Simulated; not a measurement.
# O3PbTi, r2SCAN: a self-consistent calculation at fixed positions

Program: an electronic-structure code (development build), plane waves with its own PAW datasets. The cell is strained, with displaced atoms. It was generated, and needn't be a real material.

## Input

Lengths are in Å, energies in eV and positions fractional. Keys for the starting density, mixing and convergence are left out.

```yaml
crystal:
  lattice:
    - [3.84079054, 0.0365995, 0.13145017]
    - [0.0365995, 3.903499, 0.05973895]
    - [0.13922492, 0.06327227, 4.13882853]
  atoms:
    - { symbol: O, position: [0.50074799, 0.9883275, 0.60592738] }
    - { symbol: O, position: [0.99872093, 0.49672482, 0.60569947] }
    - { symbol: O, position: [0.49990688, 0.4993551, 0.13520197] }
    - { symbol: Pb, position: [0.99588534, 3.072e-05, 0.00127481] }
    - { symbol: Ti, position: [0.49881519, 0.50417852, 0.52014206] }
kpoints:
  mp_grid: { grid: [5, 5, 4], shift: [0.5, 0.5, 0.5] }
magnetization:
  spin_polarized: false
scf:
  occupations: { method: fermi_dirac }
  lower_state_search: "off"
hamiltonian:
  pseudopotentials: { kind: paw }
  xc: r2scan
basis:
  ecutwfc: 500
```

## Result

- Free energy: -16135.2969 eV per cell, -3227.0594 eV per atom (its zero depends on the PAW datasets)
- Energy extrapolated to zero smearing: -16135.2969 eV per cell
- Valence electrons: 44
- k-points at the start of the run: 50
- Spin: not polarised

Electrons near each atom are the smooth valence density's integral over a sphere (radii in Å: O 0.95, Pb 1.40, Ti 1.40). The spheres may overlap, only waves up to 11 Å⁻¹ are summed, and the values aren't ionic charges.

| Atom | Electrons |
|---|---|
| O 1 | 5.75 |
| O 2 | 5.77 |
| O 3 | 5.88 |
| Pb 4 | 11.83 |
| Ti 5 | 12.76 |

Long-wave Fourier components of the smooth valence density, as the integral over the cell of the density times exp(-iG·r), in electrons:

| h k l | d, Å | Re | Im |
|---|---|---|---|
| 0 0 1 | 4.130 | -3.95 | 3.53 |
| 0 1 0 | 3.902 | -4.36 | 0.49 |
| 1 0 0 | 3.834 | -4.34 | 0.24 |
| 1 0 1 | 2.909 | 11.2 | 2.58 |
| 0 1 1 | 2.879 | 11.0 | 1.98 |
| 0 1 -1 | 2.795 | 11.0 | -2.67 |
| 1 1 0 | 2.759 | 9.24 | -0.35 |
| 1 0 -1 | 2.720 | 10.6 | -2.06 |
| 1 -1 0 | 2.711 | 9.08 | 0.78 |
| 1 1 1 | 2.371 | 8.51 | -6.28 |
| 1 -1 1 | 2.295 | 7.63 | -6.92 |
| 1 -1 -1 | 2.239 | 7.82 | 6.10 |
| 1 1 -1 | 2.224 | 7.27 | 6.88 |
| 0 0 2 | 2.065 | 10.4 | -10.7 |

This state isn't known to be the ground state.
